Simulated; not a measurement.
# Fe2Cr4S8, a composed functional: a self-consistent calculation at fixed positions

Program: an electronic-structure code (development build), plane waves with its own PAW datasets. The cell is a crystal's, with a point defect. It was generated, and needn't be a real material.

## Input

Lengths are in Å, energies in eV and positions fractional. Keys for the starting density, mixing and convergence are left out.

```yaml
crystal:
  lattice:
    - [-0.039893, 4.923661, 5.137133]
    - [5.031781, -0.021817, 5.119057]
    - [5.039271, 4.913074, -0.029306]
  atoms:
    - { symbol: Fe, position: [0.110522, 0.122975, 0.132863] }
    - { symbol: Fe, position: [0.876584, 0.869655, 0.871437] }
    - { symbol: Cr, position: [0.494875, 0.511782, 0.500436] }
    - { symbol: Cr, position: [0.999539, 0.507771, 0.49483] }
    - { symbol: Cr, position: [0.501559, 0.502155, 0.997091] }
    - { symbol: S, position: [0.499234, 0.004255, 0.500409] }
    - { symbol: S, position: [0.25186, 0.259077, 0.262599] }
    - { symbol: Cr, position: [0.285837, 0.73422, 0.739058] }
    - { symbol: S, position: [0.260102, 0.266758, 0.716063] }
    - { symbol: S, position: [0.736647, 0.291379, 0.741374] }
    - { symbol: S, position: [0.718119, 0.267062, 0.252439] }
    - { symbol: S, position: [0.749766, 0.737589, 0.736376] }
    - { symbol: S, position: [0.251306, 0.728088, 0.267885] }
    - { symbol: S, position: [0.733567, 0.743857, 0.281437] }
kpoints:
  mp_grid: { grid: [3, 3, 3], shift: [0.5, 0.5, 0.0] }
magnetization:
  spin_polarized: false
scf:
  occupations: { method: fermi_dirac, width: 0.1098 }
  lower_state_search: "off"
hamiltonian:
  pseudopotentials: { kind: paw }
  xc: { exchange: { pbe: 0.19, rpw86: 0.81 }, correlation: lda }
basis:
  ecutwfc: 420
```

## Result

- Free energy: -30186.7670 eV per cell, -2156.1976 eV per atom (its zero depends on the PAW datasets)
- Energy extrapolated to zero smearing: -30186.3262 eV per cell
- Valence electrons: 136
- k-points at the start of the run: 14
- Spin: not polarised

Electrons near each atom are the smooth valence density's integral over a sphere (radii in Å: Fe 1.40, Cr 1.40, S 1.32). The spheres may overlap, only waves up to 11 Å⁻¹ are summed, and the values aren't ionic charges.

| Atom | Electrons |
|---|---|
| Fe 1 | 15.55 |
| Fe 2 | 15.54 |
| Cr 3 | 13.53 |
| Cr 4 | 13.46 |
| Cr 5 | 13.48 |
| S 6 | 5.36 |
| S 7 | 5.38 |
| Cr 8 | 13.37 |
| S 9 | 5.38 |
| S 10 | 5.45 |
| S 11 | 5.44 |
| S 12 | 5.43 |
| S 13 | 5.48 |
| S 14 | 5.42 |

Long-wave Fourier components of the smooth valence density, as its integral over the cell times exp(-iG·r), in electrons:

| h k l | d, Å | Re | Im |
|---|---|---|---|
| 1 0 0 | 5.846 | -0.71 | -6.73 |
| 0 0 1 | 5.829 | -1.87 | 7.14 |
| 0 1 0 | 5.819 | -17.1 | 9.68 |
| 1 1 1 | 5.785 | 0.46 | 6.72 |
| 1 1 0 | 5.143 | 16.1 | -1.27 |
| 0 1 1 | 5.055 | -1.12 | -3.70 |
| 1 0 1 | 4.929 | 0.13 | -1.03 |
| 1 0 -1 | 3.622 | 11.4 | 5.06 |
| 1 2 1 | 3.588 | -39.5 | -3.16 |
| 0 1 -1 | 3.563 | 39.4 | 0.32 |
| 2 1 1 | 3.554 | -11.1 | -4.29 |
| 1 -1 0 | 3.541 | 25.6 | 2.88 |
| 1 1 2 | 3.518 | -25.0 | -1.06 |
| 1 1 -1 | 3.092 | 28.4 | -6.18 |

This state isn't known to be the ground state.
